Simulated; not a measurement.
# Pb6Lu2, r2SCAN: a self-consistent calculation at fixed positions

Program: an electronic-structure code (development build), plane waves with its own PAW datasets. The cell is a crystal's, with a point defect. It was generated, and needn't be a real material.

## Input

Lengths are in Å, energies in eV and positions fractional. Keys for the starting density, mixing and convergence are left out.

```yaml
crystal:
  lattice:
    - [9.112546, 0.310251, -0.061648]
    - [0.155126, 4.58826, 0.164388]
    - [-0.030824, 0.164388, 4.854703]
  atoms:
    - { symbol: Pb, position: [0.993655, 0.515828, 0.471045] }
    - { symbol: Pb, position: [0.481814, 0.514602, 0.511326] }
    - { symbol: Pb, position: [0.242527, 0.00249, 0.494154] }
    - { symbol: Lu, position: [0.752733, 0.987385, 0.486222] }
    - { symbol: Pb, position: [0.243882, 0.489336, 0.987373] }
    - { symbol: Pb, position: [0.74104, 0.52778, 0.992393] }
    - { symbol: Pb, position: [0.008086, 0.989955, 0.018736] }
    - { symbol: Lu, position: [0.496068, 0.958114, 0.000668] }
kpoints:
  mp_grid: { grid: [2, 4, 4], shift: [0.5, 0.0, 0.5] }
magnetization:
  spin_polarized: false
scf:
  occupations: { method: fermi_dirac }
  lower_state_search: "off"
hamiltonian:
  pseudopotentials: { kind: paw }
  xc: r2scan
basis:
  ecutwfc: 500
```

## Result

- Free energy: -101012.3853 eV per cell, -12626.5482 eV per atom (its zero depends on the PAW datasets)
- Energy extrapolated to zero smearing: -101012.3106 eV per cell
- Valence electrons: 134
- k-points at the start of the run: 16
- Spin: not polarised

Electrons near each atom are the smooth valence density's integral over a sphere (radii in Å: Pb 1.40, Lu 1.40). The spheres may overlap, only waves up to 11 Å⁻¹ are summed, and the values aren't ionic charges.

| Atom | Electrons |
|---|---|
| Pb 1 | 12.18 |
| Pb 2 | 12.19 |
| Pb 3 | 12.14 |
| Lu 4 | 22.85 |
| Pb 5 | 12.17 |
| Pb 6 | 12.21 |
| Pb 7 | 12.13 |
| Lu 8 | 22.89 |

Long-wave Fourier components of the smooth valence density, as its integral over the cell times exp(-iG·r), in electrons:

| h k l | d, Å | Re | Im |
|---|---|---|---|
| 1 0 0 | 9.096 | -9.97 | 8.63 |
| 0 0 1 | 4.845 | 0.19 | -3.37 |
| 0 1 0 | 4.572 | 20.0 | 10.7 |
| 2 0 0 | 4.548 | -0.21 | 0.89 |
| 1 0 -1 | 4.306 | -13.0 | -6.74 |
| 1 0 1 | 4.247 | -9.40 | -14.0 |
| 1 1 0 | 4.202 | -12.5 | 5.36 |
| 1 -1 0 | 3.977 | -4.73 | 14.5 |
| 0 1 1 | 3.449 | -0.35 | 0.18 |
| 2 0 -1 | 3.344 | 19.7 | -2.78 |
| 2 1 0 | 3.341 | -0.85 | 3.46 |
| 2 0 1 | 3.289 | 19.7 | -4.97 |
| 1 1 1 | 3.268 | -9.13 | -14.3 |
| 0 1 -1 | 3.214 | -0.87 | 6.17 |

This state isn't known to be the ground state.
